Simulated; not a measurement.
# Pd4In4Ca4, r2SCAN: a self-consistent calculation at fixed positions

Program: an electronic-structure code (development build), plane waves with its own PAW datasets. The cell is a known structure type with other elements put in, at an estimated volume. It was generated, and needn't be a real material.

## Input

Lengths are in Å, energies in eV and positions fractional. Keys for the starting density, mixing and convergence are left out.

```yaml
crystal:
  lattice:
    - [7.247881, 0.0, 0.0]
    - [0.0, 4.352711, 0.0]
    - [0.0, 0.0, 8.319133]
  atoms:
    - { symbol: Pd, position: [0.2702, 0.25, 0.3759] }
    - { symbol: Pd, position: [0.2298, 0.75, 0.8759] }
    - { symbol: Pd, position: [0.7702, 0.25, 0.1241] }
    - { symbol: Pd, position: [0.7298, 0.75, 0.6241] }
    - { symbol: In, position: [0.1484, 0.25, 0.065] }
    - { symbol: In, position: [0.3516, 0.75, 0.565] }
    - { symbol: In, position: [0.6484, 0.25, 0.435] }
    - { symbol: In, position: [0.8516, 0.75, 0.935] }
    - { symbol: Ca, position: [0.0291, 0.25, 0.6787] }
    - { symbol: Ca, position: [0.4709, 0.75, 0.1787] }
    - { symbol: Ca, position: [0.5291, 0.25, 0.8213] }
    - { symbol: Ca, position: [0.9709, 0.75, 0.3213] }
kpoints:
  mp_grid: { grid: [3, 4, 2], shift: [0.0, 0.5, 0.0] }
magnetization:
  spin_polarized: false
scf:
  occupations: { method: fermi_dirac, width: 0.0254 }
  lower_state_search: "off"
hamiltonian:
  pseudopotentials: { kind: paw }
  xc: r2scan
basis:
  ecutwfc: 500
```

## Result

- Free energy: -57685.9553 eV per cell, -4807.1629 eV per atom (its zero depends on the PAW datasets)
- Energy extrapolated to zero smearing: -57685.9473 eV per cell
- Valence electrons: 164
- k-points at the start of the run: 8
- Spin: not polarised

Electrons near each atom are the smooth valence density's integral over a sphere (radii in Å: Pd 1.40, In 1.40, Ca 1.40). The spheres may overlap, only waves up to 11 Å⁻¹ are summed, and the values aren't ionic charges.

| Atom | Electrons |
|---|---|
| Pd 1 | 17.40 |
| Pd 2 | 17.40 |
| Pd 3 | 17.40 |
| Pd 4 | 17.40 |
| In 5 | 11.60 |
| In 6 | 11.60 |
| In 7 | 11.60 |
| In 8 | 11.60 |
| Ca 9 | 8.45 |
| Ca 10 | 8.45 |
| Ca 11 | 8.45 |
| Ca 12 | 8.45 |

Long-wave Fourier components of the smooth valence density, as its integral over the cell times exp(-iG·r), in electrons:

| h k l | d, Å | Re | Im |
|---|---|---|---|
| 1 0 1 | 5.465 | 15.6 | 0.00 |
| 1 0 -1 | 5.465 | 15.6 | 0.00 |
| 0 0 2 | 4.160 | 9.15 | 0.00 |
| 0 1 1 | 3.857 | -29.2 | 0.00 |
| 0 1 -1 | 3.857 | 29.2 | 0.00 |
| 2 0 0 | 3.624 | -37.9 | 0.00 |
| 1 0 2 | 3.608 | 28.6 | 0.00 |
| 1 0 -2 | 3.608 | -28.6 | 0.00 |
| 1 1 1 | 3.405 | 13.3 | 0.00 |
| 1 1 -1 | 3.405 | 13.3 | 0.00 |
| 1 -1 1 | 3.405 | -13.3 | 0.00 |
| 1 -1 -1 | 3.405 | -13.3 | 0.00 |
| 2 0 1 | 3.322 | 4.17 | 0.00 |
| 2 0 -1 | 3.322 | -4.17 | 0.00 |

This state isn't known to be the ground state.
